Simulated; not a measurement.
# HMn3N, PBE: a self-consistent calculation at fixed positions

Program: an electronic-structure code (development build), plane waves with its own PAW datasets. The cell is a known structure type with other elements put in, then strained and with its atoms displaced. It was generated, and needn't be a real material.

## Input

Lengths are in Å, energies in eV and positions fractional. Keys for the starting density, mixing and convergence are left out.

```yaml
crystal:
  lattice:
    - [3.654239, 0.014587, 0.054831]
    - [0.014587, 3.697582, -0.033711]
    - [0.054831, -0.033711, 3.716758]
  atoms:
    - { symbol: H, position: [0.961411, 0.977378, 0.992594] }
    - { symbol: Mn, position: [0.010288, 0.545395, 0.494539] }
    - { symbol: Mn, position: [0.523515, 0.991227, 0.52623] }
    - { symbol: Mn, position: [0.464769, 0.480189, 0.03133] }
    - { symbol: "N", position: [0.481103, 0.489448, 0.453849] }
kpoints:
  mp_grid: { grid: [5, 5, 5], shift: [0.0, 0.0, 0.5] }
magnetization:
  spin_polarized: false
scf:
  occupations: { method: fermi_dirac }
  lower_state_search: "off"
hamiltonian:
  pseudopotentials: { kind: paw }
  xc: pbe
basis:
  ecutwfc: 420
```

## Result

- Free energy: -12093.1443 eV per cell, -2418.6289 eV per atom (its zero depends on the PAW datasets)
- Energy extrapolated to zero smearing: -12093.0403 eV per cell
- Valence electrons: 51
- k-points at the start of the run: 63
- Spin: not polarised

Electrons near each atom are the smooth valence density's integral over a sphere (radii in Å: H 0.66, Mn 1.40, N 1.02). The spheres may overlap, only waves up to 11 Å⁻¹ are summed, and the values aren't ionic charges.

| Atom | Electrons |
|---|---|
| H 1 | 0.45 |
| Mn 2 | 15.50 |
| Mn 3 | 15.27 |
| Mn 4 | 15.77 |
| N 5 | 5.75 |

Long-wave Fourier components of the smooth valence density, as its integral over the cell times exp(-iG·r), in electrons:

| h k l | d, Å | Re | Im |
|---|---|---|---|
| 0 0 1 | 3.715 | -14.6 | -1.87 |
| 0 1 0 | 3.697 | -14.1 | 2.34 |
| 1 0 0 | 3.653 | -14.2 | -1.90 |
| 0 1 -1 | 2.645 | -5.89 | -8.82 |
| 1 0 1 | 2.644 | -6.78 | -1.47 |
| 1 1 0 | 2.609 | -6.05 | 8.13 |
| 0 1 1 | 2.597 | -6.38 | 0.54 |
| 1 -1 0 | 2.588 | -5.59 | 0.99 |
| 1 0 -1 | 2.567 | -5.11 | -3.15 |
| 1 -1 1 | 2.158 | 21.5 | -2.45 |
| 1 1 1 | 2.144 | 21.5 | -4.30 |
| 1 1 -1 | 2.127 | 20.1 | 2.07 |
| 1 -1 -1 | 2.090 | 21.1 | 3.98 |
| 0 0 2 | 1.857 | 21.6 | -3.37 |

This state isn't known to be the ground state.
